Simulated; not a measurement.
# Se2CrCu, PBE: a self-consistent calculation at fixed positions

Program: an electronic-structure code (development build), plane waves with its own PAW datasets. The cell is a known structure type with other elements put in, at an estimated volume. It was generated, and needn't be a real material.

## Input

Lengths are in Å, energies in eV and positions fractional. Keys for the starting density, mixing and convergence are left out.

```yaml
crystal:
  lattice:
    - [1.814799, 3.143323, 0.0]
    - [-1.814799, 3.143323, 0.0]
    - [-1.814799, 1.047771, 6.537849]
  atoms:
    - { symbol: Se, position: [0.26, 0.48, 0.78] }
    - { symbol: Cr, position: [0.86, 0.28, 0.58] }
    - { symbol: Se, position: [0.13, 0.74, 0.39] }
    - { symbol: Cu, position: [0.0, 0.0, 0.0] }
kpoints:
  mp_grid: { grid: [6, 6, 3], shift: [0.0, 0.0, 0.5] }
magnetization:
  spin_polarized: true
  magnetic_field: 258.38
scf:
  occupations: { method: fermi_dirac, width: 0.0258 }
hamiltonian:
  pseudopotentials: { kind: paw }
  xc: pbe
basis:
  ecutwfc: 420
```

## Result

- Free energy: -20941.0085 eV per cell, -5235.2521 eV per atom (its zero depends on the PAW datasets)
- Energy extrapolated to zero smearing: -20941.0046 eV per cell
- Valence electrons: 65
- k-points at the start of the run: 34
- Spin: collinear
- Total spin moment of the cell: about 2.2 μB

Electrons near each atom are the smooth valence density's integral over a sphere (radii in Å: Se 1.40, Cr 1.40, Cu 1.40). The spheres may overlap, only waves up to 11 Å⁻¹ are summed, and the values aren't ionic charges. The spin moments are the program's own, from other spheres that don't overlap.

| Atom | Electrons | Spin moment, μB |
|---|---|---|
| Se 1 | 15.35 | -0.06 |
| Cr 2 | 13.66 | 2.18 |
| Se 3 | 15.27 | -0.10 |
| Cu 4 | 18.39 | 0.00 |

Long-wave Fourier components of the smooth valence density, as its integral over the cell times exp(-iG·r), in electrons:

| h k l | d, Å | Re | Im |
|---|---|---|---|
| 0 0 1 | 6.538 | -1.79 | 11.1 |
| 0 0 2 | 3.269 | 11.9 | 7.10 |
| 0 1 1 | 3.104 | 27.8 | -11.8 |
| 1 0 0 | 3.104 | 27.8 | -11.8 |
| 1 1 0 | 3.104 | 27.8 | 11.8 |
| 0 1 0 | 2.993 | 1.34 | 0.23 |
| 1 0 -1 | 2.993 | 1.34 | 0.23 |
| 1 1 1 | 2.993 | 1.34 | -0.23 |
| 0 1 2 | 2.646 | 5.47 | -4.38 |
| 1 0 1 | 2.646 | 5.47 | -4.38 |
| 1 1 -1 | 2.646 | 5.47 | 4.38 |
| 0 1 -1 | 2.453 | 2.22 | 8.98 |
| 1 0 -2 | 2.453 | 2.22 | 8.98 |
| 1 1 2 | 2.453 | 2.22 | -8.98 |

This state isn't known to be the ground state.
